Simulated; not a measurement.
# Yb2Cl2O4H4, r2SCAN +U: a self-consistent calculation at fixed positions

Program: an electronic-structure code (development build), plane waves with its own PAW datasets. The cell is strained, with displaced atoms. It was generated, and needn't be a real material.

## Input

Lengths are in Å, energies in eV and positions fractional. Keys for the starting density, mixing and convergence are left out.

```yaml
crystal:
  lattice:
    - [6.05943, 0.048962, -0.060178]
    - [0.027966, 3.456331, 0.008817]
    - [-1.765766, 0.001999, 6.162029]
  atoms:
    - { symbol: Yb, position: [0.282484, 0.249013, 0.112932] }
    - { symbol: Yb, position: [0.7119, 0.735198, 0.879042] }
    - { symbol: Cl, position: [0.229999, 0.727145, 0.426744] }
    - { symbol: Cl, position: [0.770799, 0.25577, 0.561478] }
    - { symbol: O, position: [0.111473, 0.739031, 0.899677] }
    - { symbol: O, position: [0.908289, 0.252409, 0.095283] }
    - { symbol: H, position: [0.132985, 0.744167, 0.77461] }
    - { symbol: H, position: [0.871321, 0.245844, 0.241173] }
    - { symbol: O, position: [0.538404, 0.779357, 0.158373] }
    - { symbol: O, position: [0.469975, 0.273494, 0.85062] }
    - { symbol: H, position: [0.653556, 0.75807, 0.297226] }
    - { symbol: H, position: [0.353649, 0.248651, 0.7108] }
kpoints:
  mp_grid: { grid: [3, 5, 3], shift: [0.0, 0.5, 0.0] }
magnetization:
  spin_polarized: false
scf:
  occupations: { method: cold, width: 0.0161 }
hamiltonian:
  pseudopotentials: { kind: paw }
  xc: r2scan
  hubbard:
    projectors: all-electron-ortho-atomic
    sites: [{ species: Yb, l: f, u: 7.51, j: 0.63 }]
basis:
  ecutwfc: 500
```

## Result

- Free energy: -32125.6041 eV per cell, -2677.1337 eV per atom (its zero depends on the PAW datasets)
- Energy extrapolated to zero smearing: -32125.6043 eV per cell
- Valence electrons: 90
- k-points at the start of the run: 23
- Spin: not polarised

Electrons near each atom are the smooth valence density's integral over a sphere (radii in Å: Yb 1.40, Cl 1.28, O 0.95, H 0.66). The spheres may overlap, only waves up to 11 Å⁻¹ are summed, and the values aren't ionic charges.

| Atom | Electrons |
|---|---|
| Yb 1 | 22.19 |
| Yb 2 | 22.14 |
| Cl 3 | 6.28 |
| Cl 4 | 6.28 |
| O 5 | 6.05 |
| O 6 | 5.88 |
| H 7 | 1.43 |
| H 8 | 0.92 |
| O 9 | 5.93 |
| O 10 | 5.94 |
| H 11 | 1.07 |
| H 12 | 1.04 |

Eigenvalues of the Hubbard occupation matrices (for one spin):

- Yb 1 4f: 0.65 1.00 1.00 1.00 1.00 1.00 1.00
- Yb 2 4f: 0.67 1.00 1.00 1.00 1.00 1.00 1.00

Long-wave Fourier components of the smooth valence density, as its integral over the cell times exp(-iG·r), in electrons:

| h k l | d, Å | Re | Im |
|---|---|---|---|
| 0 0 1 | 6.144 | 36.3 | 0.35 |
| 1 0 0 | 5.808 | -9.58 | -0.44 |
| 1 0 -1 | 4.990 | 16.7 | -0.62 |
| 1 0 1 | 3.724 | -26.2 | -1.80 |
| 0 1 0 | 3.456 | -2.51 | -0.10 |
| 1 0 -2 | 3.106 | 25.5 | -0.44 |
| 0 0 2 | 3.072 | 6.16 | 1.00 |
| 0 1 1 | 3.019 | -17.6 | -3.12 |
| 0 1 -1 | 3.005 | 16.2 | 1.67 |
| 1 1 0 | 2.992 | -21.6 | -1.43 |
| 2 0 -1 | 2.973 | -19.4 | -0.46 |
| 1 -1 0 | 2.948 | 21.1 | 0.13 |
| 2 0 0 | 2.904 | -25.2 | -1.78 |
| 1 1 -1 | 2.855 | -19.2 | -2.63 |

This state isn't known to be the ground state.
